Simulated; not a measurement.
# Cs4Sn2As4, a composed functional: a self-consistent calculation at fixed positions

Program: an electronic-structure code (development build), plane waves with its own PAW datasets. The cell is a known structure type with other elements put in, then strained and with its atoms displaced. It was generated, and needn't be a real material.

## Input

Lengths are in Å, energies in eV and positions fractional. Keys for the starting density, mixing and convergence are left out.

```yaml
crystal:
  lattice:
    - [-0.024947, -0.034626, 7.129112]
    - [7.057284, -3.642975, 3.558037]
    - [7.201138, 3.86589, -3.608254]
  atoms:
    - { symbol: Cs, position: [0.34174, 0.007679, 0.693545] }
    - { symbol: Cs, position: [0.6595, 0.989183, 0.320474] }
    - { symbol: Cs, position: [0.143818, 0.69576, 0.009749] }
    - { symbol: Cs, position: [0.845974, 0.296937, 0.991514] }
    - { symbol: Sn, position: [0.232278, 0.503669, 0.503076] }
    - { symbol: Sn, position: [0.73292, 0.508644, 0.484421] }
    - { symbol: As, position: [0.324371, 0.789176, 0.412294] }
    - { symbol: As, position: [0.677999, 0.213147, 0.581702] }
    - { symbol: As, position: [0.196924, 0.412043, 0.800213] }
    - { symbol: As, position: [0.798586, 0.59344, 0.205782] }
kpoints:
  mp_grid: { grid: [4, 3, 3], shift: [0.5, 0.5, 0.0] }
magnetization:
  spin_polarized: false
scf:
  occupations: { method: fermi_dirac }
  lower_state_search: "off"
hamiltonian:
  pseudopotentials: { kind: paw }
  xc: { exchange: { rpw86: 0.12, rpbe: 0.88 }, correlation: pbesol }
basis:
  ecutwfc: 420
```

## Result

- Free energy: -54369.3085 eV per cell, -5436.9308 eV per atom (its zero depends on the PAW datasets)
- Energy extrapolated to zero smearing: -54369.3046 eV per cell
- Valence electrons: 124
- k-points at the start of the run: 18
- Spin: not polarised

Electrons near each atom are the smooth valence density's integral over a sphere (radii in Å: Cs 1.40, Sn 1.40, As 1.40). The spheres may overlap, only waves up to 11 Å⁻¹ are summed, and the values aren't ionic charges.

| Atom | Electrons |
|---|---|
| Cs 1 | 6.71 |
| Cs 2 | 6.71 |
| Cs 3 | 6.71 |
| Cs 4 | 6.71 |
| Sn 5 | 12.23 |
| Sn 6 | 12.27 |
| As 7 | 14.06 |
| As 8 | 14.02 |
| As 9 | 13.98 |
| As 10 | 14.03 |

Long-wave Fourier components of the smooth valence density, as its integral over the cell times exp(-iG·r), in electrons:

| h k l | d, Å | Re | Im |
|---|---|---|---|
| 0 1 1 | 7.126 | 32.1 | -0.09 |
| 0 0 1 | 6.705 | -31.7 | -1.36 |
| 0 1 0 | 6.533 | -31.5 | 1.31 |
| 1 0 -1 | 6.393 | 0.15 | -1.45 |
| 1 1 0 | 6.359 | -0.87 | 0.12 |
| 1 1 -1 | 5.183 | 3.02 | 0.56 |
| 1 0 0 | 5.133 | -2.74 | 0.45 |
| 1 0 -2 | 4.246 | -24.7 | 1.29 |
| 1 1 1 | 4.199 | -29.2 | 0.21 |
| 1 2 0 | 4.139 | 28.7 | -1.73 |
| 1 -1 -1 | 4.132 | 27.6 | 0.65 |
| 0 1 2 | 4.067 | -22.3 | -2.12 |
| 1 -1 -2 | 3.966 | -0.31 | 1.17 |
| 0 2 1 | 3.953 | -23.7 | 1.52 |

This state isn't known to be the ground state.
